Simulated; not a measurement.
# Ba3Si2Ir2, r2SCAN with spin-orbit coupling: a self-consistent calculation at fixed positions

Program: an electronic-structure code (development build), plane waves with its own PAW datasets. The cell is a known structure type with other elements put in, then strained and with its atoms displaced. It was generated, and needn't be a real material.

## Input

Lengths are in Å, energies in eV and positions fractional. Keys for the starting density, mixing and convergence are left out.

```yaml
crystal:
  lattice:
    - [0.004497, -0.033638, 5.086495]
    - [4.199608, -0.009317, 0.00372]
    - [2.07587, 9.840722, -2.606167]
  atoms:
    - { symbol: Ba, position: [0.989265, 0.482399, 0.006577] }
    - { symbol: Si, position: [0.360974, 0.635916, 0.732688] }
    - { symbol: Si, position: [0.634675, 0.339375, 0.264937] }
    - { symbol: Ir, position: [0.432868, 0.079476, 0.870145] }
    - { symbol: Ir, position: [0.566102, 0.918585, 0.134604] }
    - { symbol: Ba, position: [0.18196, 0.813381, 0.379359] }
    - { symbol: Ba, position: [0.809369, 0.189491, 0.628623] }
kpoints:
  mp_grid: { grid: [4, 5, 2], shift: [0.0, 0.0, 0.0] }
magnetization:
  noncollinear: true
  spin_orbit: true
scf:
  occupations: { method: fermi_dirac }
hamiltonian:
  pseudopotentials: { kind: paw_fr }
  xc: r2scan
basis:
  ecutwfc: 500
```

## Result

- Free energy: -42981.8094 eV per cell, -6140.2585 eV per atom (its zero depends on the PAW datasets)
- Energy extrapolated to zero smearing: -42981.7165 eV per cell
- Valence electrons: 72
- k-points at the start of the run: 22
- Spin: spinor wavefunctions, with every site's spin moment under 0.01 μB

Electrons near each atom are the smooth valence density's integral over a sphere (radii in Å: Ba 1.40, Si 1.40, Ir 1.40). The spheres may overlap, only waves up to 11 Å⁻¹ are summed, and the values aren't ionic charges.

| Atom | Electrons |
|---|---|
| Ba 1 | 7.35 |
| Si 2 | 3.28 |
| Si 3 | 3.33 |
| Ir 4 | 15.89 |
| Ir 5 | 15.93 |
| Ba 6 | 7.38 |
| Ba 7 | 7.38 |

Long-wave Fourier components of the smooth valence density, as its integral over the cell times exp(-iG·r), in electrons:

| h k l | d, Å | Re | Im |
|---|---|---|---|
| 0 0 1 | 9.828 | 17.4 | -0.38 |
| 1 0 -1 | 4.940 | -18.0 | 0.47 |
| 0 0 2 | 4.914 | -1.36 | -0.54 |
| 1 0 0 | 4.908 | -17.5 | 0.44 |
| 0 1 0 | 4.111 | 18.5 | -0.70 |
| 0 1 1 | 4.103 | 19.8 | -1.01 |
| 1 0 -2 | 4.044 | -9.16 | -0.23 |
| 1 0 1 | 3.992 | -8.89 | 0.27 |
| 0 1 -1 | 3.543 | -4.52 | -0.51 |
| 0 1 2 | 3.529 | -0.95 | 0.36 |
| 0 0 3 | 3.276 | -6.65 | -0.11 |
| 1 1 0 | 3.241 | -14.7 | -0.47 |
| 1 -1 -1 | 3.236 | -14.7 | 0.01 |
| 1 0 -3 | 3.130 | 21.6 | 1.86 |

This state isn't known to be the ground state.
